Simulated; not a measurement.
# Si2Sb2Sr, r2SCAN: a self-consistent calculation at fixed positions

Program: an electronic-structure code (development build), plane waves with its own PAW datasets. The cell is a known structure type with other elements put in, then strained and with its atoms displaced. It was generated, and needn't be a real material.

## Input

Lengths are in Å, energies in eV and positions fractional. Keys for the starting density, mixing and convergence are left out.

```yaml
crystal:
  lattice:
    - [4.887395, -0.030957, -0.076226]
    - [-2.470507, 4.01027, 0.018366]
    - [-0.12699, -0.037987, 8.150943]
  atoms:
    - { symbol: Si, position: [0.361117, 0.709641, 0.643314] }
    - { symbol: Si, position: [0.683791, 0.303503, 0.341857] }
    - { symbol: Sb, position: [0.326052, 0.71574, 0.251252] }
    - { symbol: Sb, position: [0.657804, 0.324488, 0.766594] }
    - { symbol: Sr, position: [0.041654, 0.967049, 0.972682] }
kpoints:
  mp_grid: { grid: [4, 5, 3], shift: [0.0, 0.0, 0.5] }
magnetization:
  spin_polarized: false
scf:
  occupations: { method: fermi_dirac }
  lower_state_search: "off"
hamiltonian:
  pseudopotentials: { kind: paw }
  xc: r2scan
basis:
  ecutwfc: 500
```

## Result

- Free energy: -17829.9204 eV per cell, -3565.9841 eV per atom (its zero depends on the PAW datasets)
- Energy extrapolated to zero smearing: -17829.8671 eV per cell
- Valence electrons: 48
- k-points at the start of the run: 31
- Spin: not polarised

Electrons near each atom are the smooth valence density's integral over a sphere (radii in Å: Si 1.40, Sb 1.40, Sr 1.40). The spheres may overlap, only waves up to 11 Å⁻¹ are summed, and the values aren't ionic charges.

| Atom | Electrons |
|---|---|
| Si 1 | 2.84 |
| Si 2 | 2.96 |
| Sb 3 | 13.16 |
| Sb 4 | 13.17 |
| Sr 5 | 8.05 |

Long-wave Fourier components of the smooth valence density, as its integral over the cell times exp(-iG·r), in electrons:

| h k l | d, Å | Re | Im |
|---|---|---|---|
| 0 0 1 | 8.148 | 5.94 | 1.21 |
| 1 -1 0 | 4.193 | -11.2 | -5.20 |
| 1 0 0 | 4.143 | -7.25 | -1.87 |
| 0 0 2 | 4.074 | -17.1 | 4.47 |
| 0 1 0 | 3.994 | -2.41 | 2.18 |
| 1 -1 -1 | 3.761 | -8.32 | -7.79 |
| 1 0 -1 | 3.741 | 21.3 | -0.34 |
| 1 -1 1 | 3.696 | 19.7 | 0.18 |
| 1 0 1 | 3.647 | -9.51 | -0.68 |
| 0 1 -1 | 3.601 | -11.0 | 1.34 |
| 0 1 1 | 3.573 | 21.7 | -1.41 |
| 1 -1 -2 | 2.954 | 11.6 | -0.30 |
| 1 0 -2 | 2.952 | 15.7 | -1.30 |
| 1 -1 2 | 2.891 | 18.3 | 0.29 |

This state isn't known to be the ground state.
